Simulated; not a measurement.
# Na2Co2P4O4, r2SCAN: a self-consistent calculation at fixed positions

Program: an electronic-structure code (development build), plane waves with its own PAW datasets. The cell is a known structure type with other elements put in, at an estimated volume. It was generated, and needn't be a real material.

## Input

Lengths are in Å, energies in eV and positions fractional. Keys for the starting density, mixing and convergence are left out.

```yaml
crystal:
  lattice:
    - [6.72641665, 0.0, 0.0]
    - [0.0, 3.77368902, 0.0]
    - [-2.63179598, 0.0, 7.11850201]
  atoms:
    - { symbol: Na, position: [0.6349, 0.7429, 0.2086] }
    - { symbol: Na, position: [0.3651, 0.2429, 0.7914] }
    - { symbol: Co, position: [0.1387, 0.25, 0.2157] }
    - { symbol: Co, position: [0.8613, 0.75, 0.7843] }
    - { symbol: P, position: [0.6214, 0.7366, 0.8816] }
    - { symbol: P, position: [0.3786, 0.2366, 0.1184] }
    - { symbol: P, position: [0.1391, 0.7272, 0.7577] }
    - { symbol: P, position: [0.8609, 0.2272, 0.2423] }
    - { symbol: O, position: [0.9052, 0.2321, 0.8573] }
    - { symbol: O, position: [0.0948, 0.7321, 0.1427] }
    - { symbol: O, position: [0.7135, 0.7521, 0.5572] }
    - { symbol: O, position: [0.2865, 0.2521, 0.4428] }
kpoints:
  mp_grid: { grid: [3, 5, 3], shift: [0.5, 0.0, 0.0] }
magnetization:
  spin_polarized: false
scf:
  occupations: { method: fermi_dirac }
  lower_state_search: "off"
hamiltonian:
  pseudopotentials: { kind: paw }
  xc: r2scan
basis:
  ecutwfc: 500
```

## Result

- Free energy: -18533.3029 eV per cell, -1544.4419 eV per atom (its zero depends on the PAW datasets)
- Energy extrapolated to zero smearing: -18533.1405 eV per cell
- Valence electrons: 96
- k-points at the start of the run: 15
- Spin: not polarised

Electrons near each atom are the smooth valence density's integral over a sphere (radii in Å: Na 1.40, Co 1.39, P 1.39, O 0.95). The spheres may overlap, only waves up to 11 Å⁻¹ are summed, and the values aren't ionic charges.

| Atom | Electrons |
|---|---|
| Na 1 | 8.88 |
| Na 2 | 8.88 |
| Co 3 | 18.39 |
| Co 4 | 18.39 |
| P 5 | 4.56 |
| P 6 | 4.56 |
| P 7 | 4.56 |
| P 8 | 4.56 |
| O 9 | 5.52 |
| O 10 | 5.52 |
| O 11 | 5.55 |
| O 12 | 5.55 |

Long-wave Fourier components of the smooth valence density, as its integral over the cell times exp(-iG·r), in electrons:

| h k l | d, Å | Re | Im |
|---|---|---|---|
| 0 0 1 | 7.119 | 13.9 | 0.00 |
| 1 0 0 | 6.309 | 15.3 | 0.00 |
| 1 0 -1 | 5.831 | 23.8 | 0.00 |
| 1 0 1 | 4.072 | -10.6 | 0.00 |
| 1 0 -2 | 3.697 | -9.45 | 0.00 |
| 0 0 2 | 3.559 | -35.5 | 0.00 |
| 2 0 -1 | 3.346 | 45.7 | 0.00 |
| 0 1 1 | 3.334 | -15.2 | 0.62 |
| 0 1 -1 | 3.334 | 15.2 | -0.62 |
| 1 1 0 | 3.239 | -33.5 | 0.46 |
| 1 -1 0 | 3.239 | 33.5 | 0.46 |
| 1 1 -1 | 3.168 | 21.5 | -0.10 |
| 1 -1 -1 | 3.168 | -21.5 | -0.10 |
| 2 0 0 | 3.155 | -11.4 | 0.00 |

This state isn't known to be the ground state.
